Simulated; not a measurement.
# CaRbP2, a composed functional: a self-consistent calculation at fixed positions

Program: an electronic-structure code (development build), plane waves with its own PAW datasets. The cell is a known structure type with other elements put in, at an estimated volume. It was generated, and needn't be a real material.

## Input

Lengths are in Å, energies in eV and positions fractional. Keys for the starting density, mixing and convergence are left out.

```yaml
crystal:
  lattice:
    - [3.970079, 0.0, 0.0]
    - [-1.985039, 3.43819, 0.0]
    - [0.0, -2.292123, 6.951269]
  atoms:
    - { symbol: Ca, position: [0.5, 0.0, 0.5] }
    - { symbol: Rb, position: [0.0, 0.0, 0.0] }
    - { symbol: P, position: [0.22, 0.44, 0.66] }
    - { symbol: P, position: [0.78, 0.56, 0.34] }
kpoints:
  mp_grid: { grid: [5, 6, 3], shift: [0.5, 0.0, 0.5] }
magnetization:
  spin_polarized: false
scf:
  occupations: { method: cold, width: 0.1161 }
  lower_state_search: "off"
hamiltonian:
  pseudopotentials: { kind: paw }
  xc: { exchange: { rpbe: 0.72, b88: 0.28 }, correlation: pbe }
basis:
  ecutwfc: 420
```

## Result

- Free energy: -6613.6273 eV per cell, -1653.4068 eV per atom (its zero depends on the PAW datasets)
- Energy extrapolated to zero smearing: -6613.6292 eV per cell
- Valence electrons: 29
- k-points at the start of the run: 46
- Spin: not polarised

Electrons near each atom are the smooth valence density's integral over a sphere (radii in Å: Ca 1.40, Rb 1.40, P 1.39). The spheres may overlap, only waves up to 11 Å⁻¹ are summed, and the values aren't ionic charges.

| Atom | Electrons |
|---|---|
| Ca 1 | 9.07 |
| Rb 2 | 7.52 |
| P 3 | 4.40 |
| P 4 | 4.40 |

Long-wave Fourier components of the smooth valence density, as its integral over the cell times exp(-iG·r), in electrons:

| h k l | d, Å | Re | Im |
|---|---|---|---|
| 0 0 1 | 6.951 | -5.82 | 0.00 |
| 0 0 2 | 3.476 | 9.14 | 0.00 |
| 0 1 -1 | 3.392 | -0.55 | 0.00 |
| 1 -1 0 | 3.392 | -0.55 | 0.00 |
| 1 0 0 | 3.392 | -0.55 | 0.00 |
| 0 1 0 | 3.265 | 6.79 | 0.00 |
| 1 -1 1 | 3.265 | 6.80 | 0.00 |
| 1 0 -1 | 3.265 | 6.80 | 0.00 |
| 0 1 -2 | 2.870 | 11.8 | 0.00 |
| 1 -1 -1 | 2.870 | 11.8 | 0.00 |
| 1 0 1 | 2.870 | 11.7 | 0.00 |
| 0 1 1 | 2.653 | 0.48 | 0.00 |
| 1 -1 2 | 2.653 | 0.47 | 0.00 |
| 1 0 -2 | 2.653 | 0.47 | 0.00 |

This state isn't known to be the ground state.
